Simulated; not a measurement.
# RuHf, r2SCAN +U: a self-consistent calculation at fixed positions

Program: an electronic-structure code (development build), plane waves with its own PAW datasets. The cell matches entry 1523508 of the Crystallography Open Database, at 1.054 times its volume per atom.

## Input

Lengths are in Å, energies in eV and positions fractional. Keys for the starting density, mixing and convergence are left out.

```yaml
crystal:
  lattice:
    - [3.282332, 0.0, 0.0]
    - [0.0, 3.282332, 0.0]
    - [0.0, 0.0, 3.282332]
  atoms:
    - { symbol: Ru, position: [0.5, 0.5, 0.5] }
    - { symbol: Hf, position: [0.0, 0.0, 0.0] }
kpoints:
  mp_grid: { grid: [6, 6, 6], shift: [0.0, 0.0, 0.0] }
magnetization:
  spin_polarized: false
scf:
  occupations: { method: cold, width: 0.2874 }
  lower_state_search: "off"
hamiltonian:
  pseudopotentials: { kind: paw }
  xc: r2scan
  hubbard:
    projectors: all-electron-ortho-atomic
    sites: [{ species: Ru, l: d, u_eff: 1.7 }]
basis:
  ecutwfc: 500
```

## Result

- Free energy: -21623.9075 eV per cell, -10811.9538 eV per atom (its zero depends on the PAW datasets)
- Energy extrapolated to zero smearing: -21623.9034 eV per cell
- Valence electrons: 42
- k-points at the start of the run: 20
- Spin: not polarised

Electrons near each atom are the smooth valence density's integral over a sphere (radii in Å: Ru 1.40, Hf 1.40). The spheres may overlap, only waves up to 11 Å⁻¹ are summed, and the values aren't ionic charges.

| Atom | Electrons |
|---|---|
| Ru 1 | 15.23 |
| Hf 2 | 23.99 |

Eigenvalues of the Hubbard occupation matrices (for one spin):

- Ru 1 4d: 0.58 0.58 0.85 0.85 0.85

Long-wave Fourier components of the smooth valence density, as its integral over the cell times exp(-iG·r), in electrons:

| h k l | d, Å | Re | Im |
|---|---|---|---|
| 0 0 1 | 3.282 | 7.88 | 0.00 |
| 0 1 0 | 3.282 | 7.88 | 0.00 |
| 1 0 0 | 3.282 | 7.88 | 0.00 |
| 0 1 1 | 2.321 | 21.4 | 0.00 |
| 0 1 -1 | 2.321 | 21.4 | 0.00 |
| 1 0 1 | 2.321 | 21.4 | 0.00 |
| 1 0 -1 | 2.321 | 21.4 | 0.00 |
| 1 1 0 | 2.321 | 21.4 | 0.00 |
| 1 -1 0 | 2.321 | 21.4 | 0.00 |
| 1 1 1 | 1.895 | 6.22 | 0.00 |
| 1 1 -1 | 1.895 | 6.22 | 0.00 |
| 1 -1 1 | 1.895 | 6.22 | 0.00 |
| 1 -1 -1 | 1.895 | 6.22 | 0.00 |
| 0 0 2 | 1.641 | 13.0 | 0.00 |

This state isn't known to be the ground state.
